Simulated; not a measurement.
# Bi4Rb2, LDA: a self-consistent calculation at fixed positions

Program: an electronic-structure code (development build), plane waves with its own PAW datasets. The cell is a known structure type with other elements put in, then strained and with its atoms displaced. It was generated, and needn't be a real material.

## Input

Lengths are in Å, energies in eV and positions fractional. Keys for the starting density, mixing and convergence are left out.

```yaml
crystal:
  lattice:
    - [4.774809, 0.005178, -0.032179]
    - [0.005178, 4.630186, 0.035655]
    - [-0.064488, 0.071455, 9.701723]
  atoms:
    - { symbol: Bi, position: [0.012619, 0.024093, 0.008175] }
    - { symbol: Bi, position: [0.478884, 0.500027, 0.004625] }
    - { symbol: Bi, position: [0.524553, 0.995125, 0.634735] }
    - { symbol: Bi, position: [0.011952, 0.521674, 0.342629] }
    - { symbol: Rb, position: [0.47832, 0.016474, 0.283108] }
    - { symbol: Rb, position: [0.982238, 0.506679, 0.716807] }
kpoints:
  mp_grid: { grid: [4, 4, 2], shift: [0.5, 0.5, 0.0] }
magnetization:
  spin_polarized: false
scf:
  occupations: { method: fermi_dirac }
  lower_state_search: "off"
hamiltonian:
  pseudopotentials: { kind: paw }
  xc: lda
basis:
  ecutwfc: 420
```

## Result

- Free energy: -54683.2760 eV per cell, -9113.8793 eV per atom (its zero depends on the PAW datasets)
- Energy extrapolated to zero smearing: -54683.1617 eV per cell
- Valence electrons: 78
- k-points at the start of the run: 16
- Spin: not polarised

Electrons near each atom are the smooth valence density's integral over a sphere (radii in Å: Bi 1.40, Rb 1.40). The spheres may overlap, only waves up to 11 Å⁻¹ are summed, and the values aren't ionic charges.

| Atom | Electrons |
|---|---|
| Bi 1 | 12.79 |
| Bi 2 | 12.78 |
| Bi 3 | 12.77 |
| Bi 4 | 12.76 |
| Rb 5 | 7.56 |
| Rb 6 | 7.53 |

Long-wave Fourier components of the smooth valence density, as its integral over the cell times exp(-iG·r), in electrons:

| h k l | d, Å | Re | Im |
|---|---|---|---|
| 0 0 1 | 9.700 | 7.52 | -2.33 |
| 0 0 2 | 4.850 | 5.08 | -2.68 |
| 1 0 0 | 4.774 | 0.15 | -1.67 |
| 0 1 0 | 4.630 | -0.02 | -0.20 |
| 1 0 -1 | 4.307 | 4.60 | 2.68 |
| 1 0 1 | 4.261 | -2.20 | -8.40 |
| 0 1 1 | 4.203 | -1.32 | 2.52 |
| 0 1 -1 | 4.154 | -1.40 | -7.49 |
| 1 0 -2 | 3.425 | -4.77 | -14.4 |
| 1 0 2 | 3.380 | -0.13 | 10.8 |
| 0 1 2 | 3.374 | 1.59 | -14.9 |
| 1 1 0 | 3.328 | -9.30 | 1.60 |
| 0 1 -2 | 3.324 | 2.93 | 11.6 |
| 1 -1 0 | 3.320 | -8.99 | 1.06 |

This state isn't known to be the ground state.
